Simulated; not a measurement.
# EuReO6Ba2, r2SCAN: a self-consistent calculation at fixed positions

Program: an electronic-structure code (development build), plane waves with its own PAW datasets. The cell matches entry 1534222 of the Crystallography Open Database, at 1.040 times its volume per atom.

## Input

Lengths are in Å, energies in eV and positions fractional. Keys for the starting density, mixing and convergence are left out.

```yaml
crystal:
  lattice:
    - [0.0, 4.273957, 4.273957]
    - [4.273957, 0.0, 4.273957]
    - [4.273957, 4.273957, 0.0]
  atoms:
    - { symbol: Eu, position: [0.5, 0.5, 0.5] }
    - { symbol: Re, position: [0.0, 0.0, 0.0] }
    - { symbol: O, position: [0.75, 0.25, 0.25] }
    - { symbol: O, position: [0.25, 0.75, 0.25] }
    - { symbol: O, position: [0.25, 0.75, 0.75] }
    - { symbol: O, position: [0.75, 0.25, 0.75] }
    - { symbol: O, position: [0.25, 0.25, 0.75] }
    - { symbol: O, position: [0.75, 0.75, 0.25] }
    - { symbol: Ba, position: [0.25, 0.25, 0.25] }
    - { symbol: Ba, position: [0.75, 0.75, 0.75] }
kpoints:
  mp_grid: { grid: [4, 4, 4], shift: [0.0, 0.0, 0.0] }
magnetization:
  spin_polarized: false
scf:
  occupations: { method: fermi_dirac }
  lower_state_search: standard
hamiltonian:
  pseudopotentials: { kind: paw }
  xc: r2scan
basis:
  ecutwfc: 500
```

## Result

- Free energy: -35004.5975 eV per cell, -3500.4597 eV per atom (its zero depends on the PAW datasets)
- Energy extrapolated to zero smearing: -35004.4865 eV per cell
- Valence electrons: 88
- k-points at the start of the run: 8
- Spin: not polarised

Electrons near each atom are the smooth valence density's integral over a sphere (radii in Å: Eu 1.40, Re 1.40, O 0.95, Ba 1.40). The spheres may overlap, only waves up to 11 Å⁻¹ are summed, and the values aren't ionic charges.

| Atom | Electrons |
|---|---|
| Eu 1 | 15.30 |
| Re 2 | 13.39 |
| O 3 | 5.67 |
| O 4 | 5.67 |
| O 5 | 5.67 |
| O 6 | 5.67 |
| O 7 | 5.67 |
| O 8 | 5.67 |
| Ba 9 | 7.33 |
| Ba 10 | 7.33 |

Long-wave Fourier components of the smooth valence density, as its integral over the cell times exp(-iG·r), in electrons:

| h k l | d, Å | Re | Im |
|---|---|---|---|
| 0 0 1 | 4.935 | -1.74 | 0.00 |
| 0 1 0 | 4.935 | -1.74 | 0.00 |
| 1 0 0 | 4.935 | -1.74 | 0.00 |
| 1 1 1 | 4.935 | -1.74 | 0.00 |
| 0 1 1 | 4.274 | 22.5 | 0.00 |
| 1 0 1 | 4.274 | 22.5 | 0.00 |
| 1 1 0 | 4.274 | 22.5 | 0.00 |
| 1 2 1 | 3.022 | 15.5 | 0.00 |
| 2 1 1 | 3.022 | 15.5 | 0.00 |
| 0 1 -1 | 3.022 | 15.5 | 0.00 |
| 1 0 -1 | 3.022 | 15.5 | 0.00 |
| 1 1 2 | 3.022 | 15.5 | 0.00 |
| 1 -1 0 | 3.022 | 15.5 | 0.00 |
| 0 1 2 | 2.577 | -1.46 | 0.00 |

This state isn't known to be the ground state.
